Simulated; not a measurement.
# IrCoO2, PBE: a self-consistent calculation at fixed positions

Program: an electronic-structure code (development build), plane waves with its own PAW datasets. The cell is a known structure type with other elements put in, then strained and with its atoms displaced. It was generated, and needn't be a real material.

## Input

Lengths are in Å, energies in eV and positions fractional. Keys for the starting density, mixing and convergence are left out.

```yaml
crystal:
  lattice:
    - [1.465574, 2.531861, -0.003461]
    - [-1.46572, 2.531946, 0.000616]
    - [-0.008493, -1.691377, 6.144609]
  atoms:
    - { symbol: Ir, position: [0.983754, 0.005301, 0.9995] }
    - { symbol: Co, position: [0.502046, 0.490898, 0.497512] }
    - { symbol: O, position: [0.124607, 0.104966, 0.3334] }
    - { symbol: O, position: [0.910016, 0.880885, 0.666244] }
kpoints:
  mp_grid: { grid: [7, 7, 3], shift: [0.5, 0.5, 0.0] }
magnetization:
  spin_polarized: false
scf:
  occupations: { method: fermi_dirac }
  lower_state_search: "off"
hamiltonian:
  pseudopotentials: { kind: paw }
  xc: pbe
basis:
  ecutwfc: 420
```

## Result

- Free energy: -18194.0671 eV per cell, -4548.5168 eV per atom (its zero depends on the PAW datasets)
- Energy extrapolated to zero smearing: -18194.0305 eV per cell
- Valence electrons: 46
- k-points at the start of the run: 74
- Spin: not polarised

Electrons near each atom are the smooth valence density's integral over a sphere (radii in Å: Ir 1.40, Co 1.39, O 0.95). The spheres may overlap, only waves up to 11 Å⁻¹ are summed, and the values aren't ionic charges.

| Atom | Electrons |
|---|---|
| Ir 1 | 15.74 |
| Co 2 | 17.32 |
| O 3 | 5.67 |
| O 4 | 5.66 |

Long-wave Fourier components of the smooth valence density, as its integral over the cell times exp(-iG·r), in electrons:

| h k l | d, Å | Re | Im |
|---|---|---|---|
| 0 0 1 | 6.144 | -6.39 | -0.20 |
| 0 0 2 | 3.072 | 18.4 | 0.45 |
| 0 1 0 | 2.514 | 2.52 | -0.66 |
| 1 0 0 | 2.512 | 2.58 | 0.30 |
| 1 1 -1 | 2.509 | 2.40 | -0.18 |
| 1 0 -1 | 2.448 | 19.9 | 0.32 |
| 0 1 -1 | 2.445 | 20.1 | 0.24 |
| 1 1 0 | 2.441 | 20.2 | 0.93 |
| 0 1 1 | 2.224 | 10.8 | 0.27 |
| 1 1 -2 | 2.220 | 10.7 | 0.99 |
| 1 0 1 | 2.220 | 10.8 | 1.42 |
| 1 0 -2 | 2.093 | -9.60 | 1.68 |
| 0 1 -2 | 2.088 | -9.68 | -0.75 |
| 1 1 1 | 2.086 | -9.70 | 0.22 |

This state isn't known to be the ground state.
